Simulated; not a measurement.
# MnCl2F2H4, r2SCAN: a self-consistent calculation at fixed positions

Program: an electronic-structure code (development build), plane waves with its own PAW datasets. The cell is a known structure type with other elements put in, then strained and with its atoms displaced. It was generated, and needn't be a real material.

## Input

Lengths are in Å, energies in eV and positions fractional. Keys for the starting density, mixing and convergence are left out.

```yaml
crystal:
  lattice:
    - [3.768275, 4.519766, -0.003422]
    - [3.782924, -4.532099, 0.010252]
    - [0.563705, 0.004744, -3.731239]
  atoms:
    - { symbol: Mn, position: [0.991387, 0.992775, 0.003426] }
    - { symbol: Cl, position: [0.241662, 0.250224, 0.446798] }
    - { symbol: Cl, position: [0.76202, 0.749223, 0.545683] }
    - { symbol: F, position: [0.24334, 0.747924, 0.005083] }
    - { symbol: F, position: [0.76082, 0.253, 0.045305] }
    - { symbol: H, position: [0.428792, 0.787675, 0.881602] }
    - { symbol: H, position: [0.208914, 0.5778, 0.109461] }
    - { symbol: H, position: [0.598367, 0.200392, 0.12227] }
    - { symbol: H, position: [0.775665, 0.409914, 0.879313] }
kpoints:
  mp_grid: { grid: [3, 3, 5], shift: [0.5, 0.0, 0.0] }
magnetization:
  spin_polarized: false
scf:
  occupations: { method: cold, width: 0.1102 }
  lower_state_search: "off"
hamiltonian:
  pseudopotentials: { kind: paw }
  xc: r2scan
basis:
  ecutwfc: 500
```

## Result

- Free energy: -7747.7278 eV per cell, -860.8586 eV per atom (its zero depends on the PAW datasets)
- Energy extrapolated to zero smearing: -7747.7287 eV per cell
- Valence electrons: 47
- k-points at the start of the run: 23
- Spin: not polarised

Electrons near each atom are the smooth valence density's integral over a sphere (radii in Å: Mn 1.40, Cl 1.28, F 0.96, H 0.66). The spheres may overlap, only waves up to 11 Å⁻¹ are summed, and the values aren't ionic charges.

| Atom | Electrons |
|---|---|
| Mn 1 | 14.09 |
| Cl 2 | 6.18 |
| Cl 3 | 6.18 |
| F 4 | 6.84 |
| F 5 | 6.91 |
| H 6 | 0.67 |
| H 7 | 0.84 |
| H 8 | 1.01 |
| H 9 | 0.77 |

Long-wave Fourier components of the smooth valence density, as its integral over the cell times exp(-iG·r), in electrons:

| h k l | d, Å | Re | Im |
|---|---|---|---|
| 0 1 0 | 5.771 | 12.2 | 0.65 |
| 1 0 0 | 5.750 | 13.8 | 0.79 |
| 1 -1 0 | 4.526 | 8.85 | 0.24 |
| 1 1 0 | 3.734 | 14.8 | 1.04 |
| 0 0 1 | 3.732 | 16.1 | -2.23 |
| 1 0 1 | 3.311 | 9.29 | -0.06 |
| 0 1 1 | 3.308 | 6.30 | 0.49 |
| 0 1 -1 | 2.984 | 13.7 | 0.93 |
| 1 0 -1 | 2.976 | 11.2 | 0.75 |
| 0 2 0 | 2.885 | -7.17 | 0.99 |
| 1 -1 1 | 2.884 | -6.92 | 1.65 |
| 2 0 0 | 2.875 | -7.08 | 1.42 |
| 1 -1 -1 | 2.875 | -7.29 | -0.91 |
| 1 1 1 | 2.860 | 27.6 | -0.87 |

This state isn't known to be the ground state.
